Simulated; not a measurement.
# CsTe, PBE: a self-consistent calculation at fixed positions

Program: an electronic-structure code (development build), plane waves with its own PAW datasets. The cell is a known structure type with other elements put in, then strained and with its atoms displaced. It was generated, and needn't be a real material.

## Input

Lengths are in Å, energies in eV and positions fractional. Keys for the starting density, mixing and convergence are left out.

```yaml
crystal:
  lattice:
    - [0.018885, 3.373508, 3.343316]
    - [3.355656, 0.027959, 3.334242]
    - [3.370841, 3.379619, 0.012774]
  atoms:
    - { symbol: Cs, position: [0.988972, 0.028742, 0.955532] }
    - { symbol: Te, position: [0.494865, 0.516537, 0.445232] }
kpoints:
  mp_grid: { grid: [5, 5, 5], shift: [0.0, 0.5, 0.0] }
magnetization:
  spin_polarized: false
scf:
  occupations: { method: fermi_dirac }
  lower_state_search: "off"
hamiltonian:
  pseudopotentials: { kind: paw }
  xc: pbe
basis:
  ecutwfc: 420
```

## Result

- Free energy: -12650.6493 eV per cell, -6325.3246 eV per atom (its zero depends on the PAW datasets)
- Energy extrapolated to zero smearing: -12650.5740 eV per cell
- Valence electrons: 25
- k-points at the start of the run: 63
- Spin: not polarised

Electrons near each atom are the smooth valence density's integral over a sphere (radii in Å: Cs 1.40, Te 1.40). The spheres may overlap, only waves up to 11 Å⁻¹ are summed, and the values aren't ionic charges.

| Atom | Electrons |
|---|---|
| Cs 1 | 6.76 |
| Te 2 | 14.14 |

Long-wave Fourier components of the smooth valence density, as the integral over the cell of the density times exp(-iG·r), in electrons:

| h k l | d, Å | Re | Im |
|---|---|---|---|
| 1 1 1 | 3.890 | -6.55 | -2.32 |
| 0 0 1 | 3.871 | -6.40 | -2.60 |
| 1 0 0 | 3.862 | -6.89 | -0.06 |
| 0 1 0 | 3.848 | -6.89 | 0.38 |
| 1 0 1 | 3.362 | 13.1 | 5.06 |
| 0 1 1 | 3.354 | 13.7 | 2.83 |
| 1 1 0 | 3.332 | 13.9 | -1.14 |
| 1 1 2 | 2.387 | 7.46 | 4.97 |
| 2 1 1 | 2.375 | 8.54 | 2.58 |
| 1 2 1 | 2.365 | 8.75 | 1.22 |
| 1 0 -1 | 2.363 | 8.46 | -2.57 |
| 1 -1 0 | 2.362 | 8.72 | 1.37 |
| 0 1 -1 | 2.359 | 7.94 | -3.84 |
| 2 1 2 | 2.035 | -4.23 | -3.33 |

This state isn't known to be the ground state.
